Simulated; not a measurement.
# Cs2YCl6NaBr, RPBE: a self-consistent calculation at fixed positions

Program: an electronic-structure code (development build), plane waves with its own PAW datasets. The cell is a crystal's, with a point defect. It was generated, and needn't be a real material.

## Input

Lengths are in Å, energies in eV and positions fractional. Keys for the starting density, mixing and convergence are left out.

```yaml
crystal:
  lattice:
    - [0.263703, 5.27494, 5.535694]
    - [5.445099, 0.248634, 5.550763]
    - [5.728316, 5.573226, -0.034583]
  atoms:
    - { symbol: Cs, position: [0.254148, 0.228911, 0.269268] }
    - { symbol: Cs, position: [0.724572, 0.750946, 0.758862] }
    - { symbol: "Y", position: [0.991244, 0.018543, 0.981834] }
    - { symbol: Cl, position: [0.740101, 0.226454, 0.243788] }
    - { symbol: Cl, position: [0.256279, 0.751719, 0.228952] }
    - { symbol: Cl, position: [0.230719, 0.766034, 0.752594] }
    - { symbol: Cl, position: [0.74476, 0.258884, 0.758202] }
    - { symbol: Cl, position: [0.256165, 0.251387, 0.771544] }
    - { symbol: Cl, position: [0.769376, 0.785668, 0.225147] }
    - { symbol: Na, position: [0.534797, 0.480015, 0.504216] }
    - { symbol: Br, position: [0.334461, 0.681073, 0.022535] }
kpoints:
  mp_grid: { grid: [3, 3, 3], shift: [0.0, 0.0, 0.0] }
magnetization:
  spin_polarized: false
scf:
  occupations: { method: fermi_dirac }
  lower_state_search: "off"
hamiltonian:
  pseudopotentials: { kind: paw }
  xc: rpbe
basis:
  ecutwfc: 420
```

## Result

- Free energy: -26003.1463 eV per cell, -2363.9224 eV per atom (its zero depends on the PAW datasets)
- Energy extrapolated to zero smearing: -26003.0536 eV per cell
- Valence electrons: 87
- k-points at the start of the run: 14
- Spin: not polarised

Electrons near each atom are the smooth valence density's integral over a sphere (radii in Å: Cs 1.40, Y 1.40, Cl 1.28, Na 1.40, Br 1.40). The spheres may overlap, only waves up to 11 Å⁻¹ are summed, and the values aren't ionic charges.

| Atom | Electrons |
|---|---|
| Cs 1 | 6.71 |
| Cs 2 | 6.75 |
| Y 3 | 9.21 |
| Cl 4 | 6.28 |
| Cl 5 | 6.99 |
| Cl 6 | 6.38 |
| Cl 7 | 6.32 |
| Cl 8 | 6.25 |
| Cl 9 | 6.29 |
| Na 10 | 8.26 |
| Br 11 | 7.48 |

Long-wave Fourier components of the smooth valence density, as its integral over the cell times exp(-iG·r), in electrons:

| h k l | d, Å | Re | Im |
|---|---|---|---|
| 0 0 1 | 6.515 | 9.27 | 0.75 |
| 1 1 1 | 6.461 | 9.67 | 0.42 |
| 0 1 0 | 6.065 | 1.84 | 2.78 |
| 1 0 0 | 6.042 | -2.69 | -2.47 |
| 1 1 0 | 5.560 | 20.9 | -0.16 |
| 0 1 1 | 5.434 | 13.8 | 4.49 |
| 1 0 1 | 5.279 | 12.0 | -4.36 |
| 1 1 2 | 3.994 | 17.9 | -5.30 |
| 1 0 -1 | 3.892 | 11.7 | -4.43 |
| 1 2 1 | 3.881 | 13.4 | 5.69 |
| 0 1 -1 | 3.846 | 11.3 | 6.24 |
| 2 1 1 | 3.812 | 10.2 | 0.91 |
| 1 -1 0 | 3.608 | 10.2 | 1.12 |
| 0 1 2 | 3.377 | 0.20 | 3.64 |

This state isn't known to be the ground state.
